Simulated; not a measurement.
# O2LiCr, PBE0: a self-consistent calculation at fixed positions

Program: an electronic-structure code (development build), plane waves with its own PAW datasets. The cell matches entry 1532839 of the Crystallography Open Database, at 1.028 times its volume per atom.

## Input

Lengths are in Å, energies in eV and positions fractional. Keys for the starting density, mixing and convergence are left out.

```yaml
crystal:
  lattice:
    - [2.928258, 0.0, 0.0]
    - [-1.464129, 2.535946, 0.0]
    - [0.0, -1.690627, 4.855568]
  atoms:
    - { symbol: O, position: [0.2416, 0.4832, 0.7248] }
    - { symbol: O, position: [0.7584, 0.5168, 0.2752] }
    - { symbol: Li, position: [0.0, 0.0, 0.0] }
    - { symbol: Cr, position: [0.5, 0.0, 0.5], spin: 3.0 }
kpoints:
  mp_grid: { grid: [4, 5, 2], shift: [0, 0, 0] }
magnetization:
  spin_polarized: true
scf:
  occupations: { method: fermi_dirac }
hamiltonian:
  pseudopotentials: { kind: paw }
  xc: pbe0
basis:
  ecutwfc: 420
```

## Result

The hybrid ran on the mesh above. Its free energy and density were then corrected to a 7×7×4 mesh, by adding the change that a PBE run showed between the two meshes.

- Free energy: -4720.5121 eV per cell, -1180.1280 eV per atom (its zero depends on the PAW datasets)
- Valence electrons: 29
- Spin: collinear
- Total spin moment of the cell: about 3.0 μB

Electrons near each atom are the smooth valence density's integral over a sphere (radii in Å: O 0.95, Li 1.40, Cr 1.40). The spheres may overlap, only waves up to 11 Å⁻¹ are summed, and the values aren't ionic charges. The spin moments are the program's own, from other spheres that don't overlap.

| Atom | Electrons | Spin moment, μB |
|---|---|---|
| O 1 | 5.78 | 0.02 |
| O 2 | 5.78 | 0.02 |
| Li 3 | 3.20 | 0.00 |
| Cr 4 | 14.00 | 2.49 |

Long-wave Fourier components of the smooth valence density, as its integral over the cell times exp(-iG·r), in electrons:

| h k l | d, Å | Re | Im |
|---|---|---|---|
| 0 0 1 | 4.856 | -11.0 | 0.00 |
| 0 1 -1 | 2.498 | -6.03 | 0.00 |
| 1 0 0 | 2.498 | -6.03 | 0.00 |
| 1 -1 0 | 2.498 | -6.03 | 0.00 |
| 0 0 2 | 2.428 | 2.36 | 0.00 |
| 0 1 0 | 2.395 | 1.99 | 0.00 |
| 1 0 -1 | 2.395 | 1.99 | 0.00 |
| 1 -1 1 | 2.395 | 1.99 | 0.00 |
| 1 0 1 | 2.081 | 14.7 | 0.00 |
| 1 -1 -1 | 2.081 | 14.7 | 0.00 |
| 0 1 -2 | 2.081 | 14.7 | 0.00 |
| 0 1 1 | 1.913 | -3.37 | 0.00 |
| 1 0 -2 | 1.913 | -3.37 | 0.00 |
| 1 -1 2 | 1.913 | -3.37 | 0.00 |

This state isn't known to be the ground state. A hybrid can settle in a wrong state on a partly filled d or f shell, so these values are doubtful.
